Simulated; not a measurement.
# CNH5, r2SCANh: a self-consistent calculation at fixed positions

Program: an electronic-structure code (development build), plane waves with its own PAW datasets. The system is an isolated atom, molecule or cluster in a periodic box.

## Input

Lengths are in Å, energies in eV and positions fractional. Keys for the starting density, mixing and convergence are left out.

```yaml
crystal:
  lattice:
    - [9.600192, 0.0, 0.0]
    - [0.0, 9.837518, 0.0]
    - [0.0, 0.0, 10.464839]
  atoms:
    - { symbol: C, position: [0.504834334, 0.517182731, 0.564404929] }
    - { symbol: "N", position: [0.523871041, 0.488450809, 0.424329988] }
    - { symbol: H, position: [0.408115929, 0.566068763, 0.562815738] }
    - { symbol: H, position: [0.591884071, 0.601729681, 0.582923569] }
    - { symbol: H, position: [0.507004785, 0.442543788, 0.625604222] }
    - { symbol: H, position: [0.456204014, 0.398270319, 0.427169437] }
    - { symbol: H, position: [0.469876906, 0.554340938, 0.374395778] }
kpoints:
  mp_grid: { grid: [1, 1, 1], shift: [0, 0, 0] }
magnetization:
  spin_polarized: false
scf:
  occupations: { method: gaussian, width: 0.1072 }
hamiltonian:
  pseudopotentials: { kind: paw }
  xc: r2scanh
basis:
  ecutwfc: 500
```

## Result

- Free energy: -716.0331 eV per cell, -102.2904 eV per atom (its zero depends on the PAW datasets)
- Valence electrons: 14
- k-points at the start of the run: 1
- Spin: not polarised

Electrons near each atom are the smooth valence density's integral over a sphere (radii in Å: C 1.06, N 1.02, H 0.66). The spheres may overlap, only waves up to 11 Å⁻¹ are summed, and the values aren't ionic charges.

| Atom | Electrons |
|---|---|
| C 1 | 4.72 |
| N 2 | 5.39 |
| H 3 | 0.95 |
| H 4 | 0.77 |
| H 5 | 1.04 |
| H 6 | 0.85 |
| H 7 | 1.05 |

Long-wave Fourier components of the smooth valence density, as its integral over the cell times exp(-iG·r), in electrons:

| h k l | d, Å | Re | Im |
|---|---|---|---|
| 0 0 1 | 10.465 | -11.8 | -0.34 |
| 0 1 0 | 9.838 | -12.8 | 0.41 |
| 1 0 0 | 9.600 | -12.9 | 0.64 |
| 0 1 1 | 7.168 | 10.2 | 0.03 |
| 0 1 -1 | 7.168 | 11.4 | -0.77 |
| 1 0 1 | 7.074 | 10.9 | -0.12 |
| 1 0 -1 | 7.074 | 10.8 | -0.91 |
| 1 1 0 | 6.871 | 11.8 | -0.87 |
| 1 -1 0 | 6.871 | 12.0 | -0.31 |
| 1 1 1 | 5.744 | -9.56 | 0.23 |
| 1 1 -1 | 5.744 | -10.3 | 1.24 |
| 1 -1 1 | 5.744 | -10.7 | -0.14 |
| 1 -1 -1 | 5.744 | -9.44 | 0.58 |
| 0 0 2 | 5.232 | 6.37 | 0.52 |

This state isn't known to be the ground state.
